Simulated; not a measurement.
# Au2Zr6, PBE: a self-consistent calculation at fixed positions

Program: an electronic-structure code (development build), plane waves with its own PAW datasets. The cell is strained, with displaced atoms. It was generated, and needn't be a real material.

## Input

Lengths are in Å, energies in eV and positions fractional. Keys for the starting density, mixing and convergence are left out.

```yaml
crystal:
  lattice:
    - [5.336744, 0.123476, 0.059547]
    - [0.123476, 5.427078, -0.133885]
    - [0.059547, -0.133885, 5.399349]
  atoms:
    - { symbol: Au, position: [0.997928, 0.99249, 0.003962] }
    - { symbol: Au, position: [0.49514, 0.490107, 0.503858] }
    - { symbol: Zr, position: [0.253057, 0.004525, 0.507609] }
    - { symbol: Zr, position: [0.497649, 0.747808, 0.002158] }
    - { symbol: Zr, position: [0.752205, 0.997457, 0.500919] }
    - { symbol: Zr, position: [0.514166, 0.245955, 0.005295] }
    - { symbol: Zr, position: [0.002059, 0.509247, 0.746119] }
    - { symbol: Zr, position: [0.987797, 0.501447, 0.253913] }
kpoints:
  mp_grid: { grid: [4, 4, 4], shift: [0.5, 0.0, 0.0] }
magnetization:
  spin_polarized: false
scf:
  occupations: { method: methfessel_paxton, width: 0.0392 }
  lower_state_search: "off"
hamiltonian:
  pseudopotentials: { kind: paw }
  xc: pbe
basis:
  ecutwfc: 420
```

## Result

- Free energy: -51403.9502 eV per cell, -6425.4938 eV per atom (its zero depends on the PAW datasets)
- Energy extrapolated to zero smearing: -51403.9503 eV per cell
- Valence electrons: 110
- k-points at the start of the run: 32
- Spin: not polarised

Electrons near each atom are the smooth valence density's integral over a sphere (radii in Å: Au 1.40, Zr 1.40). The spheres may overlap, only waves up to 11 Å⁻¹ are summed, and the values aren't ionic charges.

| Atom | Electrons |
|---|---|
| Au 1 | 18.05 |
| Au 2 | 18.05 |
| Zr 3 | 10.26 |
| Zr 4 | 10.25 |
| Zr 5 | 10.28 |
| Zr 6 | 10.25 |
| Zr 7 | 10.26 |
| Zr 8 | 10.25 |

Long-wave Fourier components of the smooth valence density, as its integral over the cell times exp(-iG·r), in electrons:

| h k l | d, Å | Re | Im |
|---|---|---|---|
| 0 1 0 | 5.418 | 0.12 | 0.28 |
| 0 0 1 | 5.393 | -0.45 | 0.05 |
| 1 0 0 | 5.331 | -0.03 | 1.02 |
| 0 1 -1 | 3.922 | 13.7 | 1.91 |
| 1 1 0 | 3.892 | 13.0 | 2.18 |
| 1 0 1 | 3.838 | 13.4 | 0.84 |
| 1 0 -1 | 3.747 | 11.3 | 1.45 |
| 0 1 1 | 3.730 | 12.5 | 1.32 |
| 1 -1 0 | 3.714 | 12.0 | -1.83 |
| 1 1 -1 | 3.184 | 1.73 | -0.40 |
| 1 -1 1 | 3.135 | -0.77 | 0.03 |
| 1 1 1 | 3.128 | 0.73 | -0.47 |
| 1 -1 -1 | 2.989 | -0.51 | 0.02 |
| 0 2 0 | 2.709 | 31.8 | 1.07 |

This state isn't known to be the ground state.
